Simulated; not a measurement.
# Ru2Hf2, a composed functional: a self-consistent calculation at fixed positions

Program: an electronic-structure code (development build), plane waves with its own PAW datasets. The cell is strained, with displaced atoms. It was generated, and needn't be a real material.

## Input

Lengths are in Å, energies in eV and positions fractional. Keys for the starting density, mixing and convergence are left out.

```yaml
crystal:
  lattice:
    - [3.326869, -0.006048, -3.309958]
    - [0.006425, 3.338944, 0.012473]
    - [3.296013, 0.018899, 3.279102]
  atoms:
    - { symbol: Ru, position: [0.025947, 0.506448, 0.524369] }
    - { symbol: Ru, position: [0.478441, 0.514062, 0.980168] }
    - { symbol: Hf, position: [0.000637, 0.005593, 0.024304] }
    - { symbol: Hf, position: [0.510675, 0.026444, 0.473824] }
kpoints:
  mp_grid: { grid: [4, 5, 4], shift: [0.0, 0.5, 0.0] }
magnetization:
  spin_polarized: false
scf:
  occupations: { method: fermi_dirac, width: 0.0577 }
  lower_state_search: "off"
hamiltonian:
  pseudopotentials: { kind: paw }
  xc: { exchange: { b88: 0.9, rpw86: 0.1 }, correlation: lda }
basis:
  ecutwfc: 420
```

## Result

- Free energy: -43584.6872 eV per cell, -10896.1718 eV per atom (its zero depends on the PAW datasets)
- Energy extrapolated to zero smearing: -43584.6774 eV per cell
- Valence electrons: 84
- k-points at the start of the run: 42
- Spin: not polarised

Electrons near each atom are the smooth valence density's integral over a sphere (radii in Å: Ru 1.40, Hf 1.40). The spheres may overlap, only waves up to 11 Å⁻¹ are summed, and the values aren't ionic charges.

| Atom | Electrons |
|---|---|
| Ru 1 | 15.21 |
| Ru 2 | 15.21 |
| Hf 3 | 24.04 |
| Hf 4 | 24.04 |

Long-wave Fourier components of the smooth valence density, as its integral over the cell times exp(-iG·r), in electrons:

| h k l | d, Å | Re | Im |
|---|---|---|---|
| 1 0 0 | 4.693 | 0.00 | -2.51 |
| 0 0 1 | 4.649 | 0.09 | -3.24 |
| 0 1 0 | 3.339 | 15.6 | -2.36 |
| 1 0 1 | 3.311 | 16.4 | -0.52 |
| 1 0 -1 | 3.294 | 15.1 | -1.52 |
| 1 -1 0 | 2.724 | -0.08 | 1.93 |
| 0 1 1 | 2.722 | -0.44 | -5.00 |
| 1 1 0 | 2.717 | 0.60 | 5.30 |
| 0 1 -1 | 2.702 | 0.91 | 9.97 |
| 1 1 1 | 2.356 | 42.7 | -5.05 |
| 1 -1 -1 | 2.354 | 43.2 | 2.65 |
| 1 -1 1 | 2.346 | 42.0 | 2.50 |
| 2 0 0 | 2.346 | 42.5 | -2.42 |
| 1 1 -1 | 2.336 | 41.9 | -4.84 |

This state isn't known to be the ground state.
